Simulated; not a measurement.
# SrCd2Sb2, r2SCAN: a self-consistent calculation at fixed positions

Program: an electronic-structure code (development build), plane waves with its own PAW datasets. The cell is strained, with displaced atoms. It was generated, and needn't be a real material.

## Input

Lengths are in Å, energies in eV and positions fractional. Keys for the starting density, mixing and convergence are left out.

```yaml
crystal:
  lattice:
    - [2.293064, 3.974807, -0.002478]
    - [-2.301581, 3.979724, -0.000413]
    - [-0.003431, -0.002772, 7.605719]
  atoms:
    - { symbol: Sr, position: [0.115875, 0.944859, 0.998079] }
    - { symbol: Cd, position: [0.269813, 0.333667, 0.643188] }
    - { symbol: Cd, position: [0.700426, 0.687402, 0.336192] }
    - { symbol: Sb, position: [0.267491, 0.324143, 0.286978] }
    - { symbol: Sb, position: [0.723374, 0.658013, 0.754644] }
kpoints:
  mp_grid: { grid: [5, 5, 3], shift: [0.0, 0.5, 0.0] }
magnetization:
  spin_polarized: false
scf:
  occupations: { method: fermi_dirac }
  lower_state_search: "off"
hamiltonian:
  pseudopotentials: { kind: paw }
  xc: r2scan
basis:
  ecutwfc: 500
```

## Result

- Free energy: -33090.0304 eV per cell, -6618.0061 eV per atom (its zero depends on the PAW datasets)
- Energy extrapolated to zero smearing: -33090.0298 eV per cell
- Valence electrons: 80
- k-points at the start of the run: 38
- Spin: not polarised

Electrons near each atom are the smooth valence density's integral over a sphere (radii in Å: Sr 1.40, Cd 1.40, Sb 1.40). The spheres may overlap, only waves up to 11 Å⁻¹ are summed, and the values aren't ionic charges.

| Atom | Electrons |
|---|---|
| Sr 1 | 8.08 |
| Cd 2 | 18.99 |
| Cd 3 | 19.01 |
| Sb 4 | 13.55 |
| Sb 5 | 13.45 |

Long-wave Fourier components of the smooth valence density, as its integral over the cell times exp(-iG·r), in electrons:

| h k l | d, Å | Re | Im |
|---|---|---|---|
| 0 0 1 | 7.606 | -15.3 | -0.85 |
| 0 1 0 | 3.982 | -19.1 | 2.38 |
| 1 1 0 | 3.977 | -35.9 | -4.41 |
| 1 0 0 | 3.975 | -5.26 | -4.77 |
| 0 0 2 | 3.803 | -25.0 | 4.13 |
| 0 1 1 | 3.529 | 17.9 | 3.15 |
| 0 1 -1 | 3.527 | 9.13 | 7.12 |
| 1 1 -1 | 3.526 | 22.9 | -5.49 |
| 1 0 -1 | 3.525 | 3.91 | -1.02 |
| 1 1 1 | 3.523 | 16.9 | -2.83 |
| 1 0 1 | 3.521 | 11.5 | 2.74 |
| 0 1 2 | 2.751 | -2.69 | -1.81 |
| 0 1 -2 | 2.750 | 33.5 | -1.95 |
| 1 1 -2 | 2.750 | 9.85 | 4.19 |

This state isn't known to be the ground state.
